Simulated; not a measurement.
# Fe2Bi4Se8, r2SCAN: a self-consistent calculation at fixed positions

Program: an electronic-structure code (development build), plane waves with its own PAW datasets. The cell is a known structure type with other elements put in, at an estimated volume. It was generated, and needn't be a real material.

## Input

Lengths are in Å, energies in eV and positions fractional. Keys for the starting density, mixing and convergence are left out.

```yaml
crystal:
  lattice:
    - [0.0, 5.725341, 5.725341]
    - [5.725341, 0.0, 5.725341]
    - [5.725341, 5.725341, 0.0]
  atoms:
    - { symbol: Fe, position: [0.125, 0.125, 0.125] }
    - { symbol: Fe, position: [0.875, 0.875, 0.875] }
    - { symbol: Bi, position: [0.5, 0.5, 0.5] }
    - { symbol: Bi, position: [0.0, 0.5, 0.5] }
    - { symbol: Bi, position: [0.5, 0.5, 0.0] }
    - { symbol: Bi, position: [0.5, 0.0, 0.5] }
    - { symbol: Se, position: [0.25954, 0.25954, 0.25954] }
    - { symbol: Se, position: [0.27862, 0.74046, 0.74046] }
    - { symbol: Se, position: [0.25954, 0.25954, 0.72138] }
    - { symbol: Se, position: [0.74046, 0.27862, 0.74046] }
    - { symbol: Se, position: [0.72138, 0.25954, 0.25954] }
    - { symbol: Se, position: [0.74046, 0.74046, 0.74046] }
    - { symbol: Se, position: [0.25954, 0.72138, 0.25954] }
    - { symbol: Se, position: [0.74046, 0.74046, 0.27862] }
kpoints:
  mp_grid: { grid: [3, 3, 3], shift: [0.0, 0.0, 0.0] }
magnetization:
  spin_polarized: false
scf:
  occupations: { method: fermi_dirac }
  lower_state_search: "off"
hamiltonian:
  pseudopotentials: { kind: paw }
  xc: r2scan
basis:
  ecutwfc: 500
```

## Result

- Free energy: -102436.7461 eV per cell, -7316.9104 eV per atom (its zero depends on the PAW datasets)
- Energy extrapolated to zero smearing: -102436.4419 eV per cell
- Valence electrons: 220
- k-points at the start of the run: 4
- Spin: not polarised

Electrons near each atom are the smooth valence density's integral over a sphere (radii in Å: Fe 1.40, Bi 1.40, Se 1.40). The spheres may overlap, only waves up to 11 Å⁻¹ are summed, and the values aren't ionic charges.

| Atom | Electrons |
|---|---|
| Fe 1 | 15.01 |
| Fe 2 | 15.01 |
| Bi 3 | 12.81 |
| Bi 4 | 12.81 |
| Bi 5 | 12.81 |
| Bi 6 | 12.81 |
| Se 7 | 15.13 |
| Se 8 | 15.13 |
| Se 9 | 15.13 |
| Se 10 | 15.13 |
| Se 11 | 15.13 |
| Se 12 | 15.13 |
| Se 13 | 15.13 |
| Se 14 | 15.13 |

Long-wave Fourier components of the smooth valence density, as its integral over the cell times exp(-iG·r), in electrons:

| h k l | d, Å | Re | Im |
|---|---|---|---|
| 0 0 1 | 6.611 | -15.1 | 0.00 |
| 0 1 0 | 6.611 | -15.1 | 0.00 |
| 1 0 0 | 6.611 | -15.1 | 0.00 |
| 1 1 1 | 6.611 | 15.1 | 0.00 |
| 0 1 -1 | 4.048 | 27.4 | 0.00 |
| 1 0 -1 | 4.048 | 27.4 | 0.00 |
| 1 1 2 | 4.048 | -27.4 | 0.00 |
| 1 2 1 | 4.048 | -27.4 | 0.00 |
| 1 -1 0 | 4.048 | 27.4 | 0.00 |
| 2 1 1 | 4.048 | -27.4 | 0.00 |
| 0 1 2 | 3.453 | -32.3 | 0.00 |
| 0 2 1 | 3.453 | -32.3 | 0.00 |
| 1 0 2 | 3.453 | -32.3 | 0.00 |
| 1 1 -1 | 3.453 | 32.3 | 0.00 |

A later search on this cell and these settings reached a state 5.7 meV per atom lower, so the state above isn't the ground state.
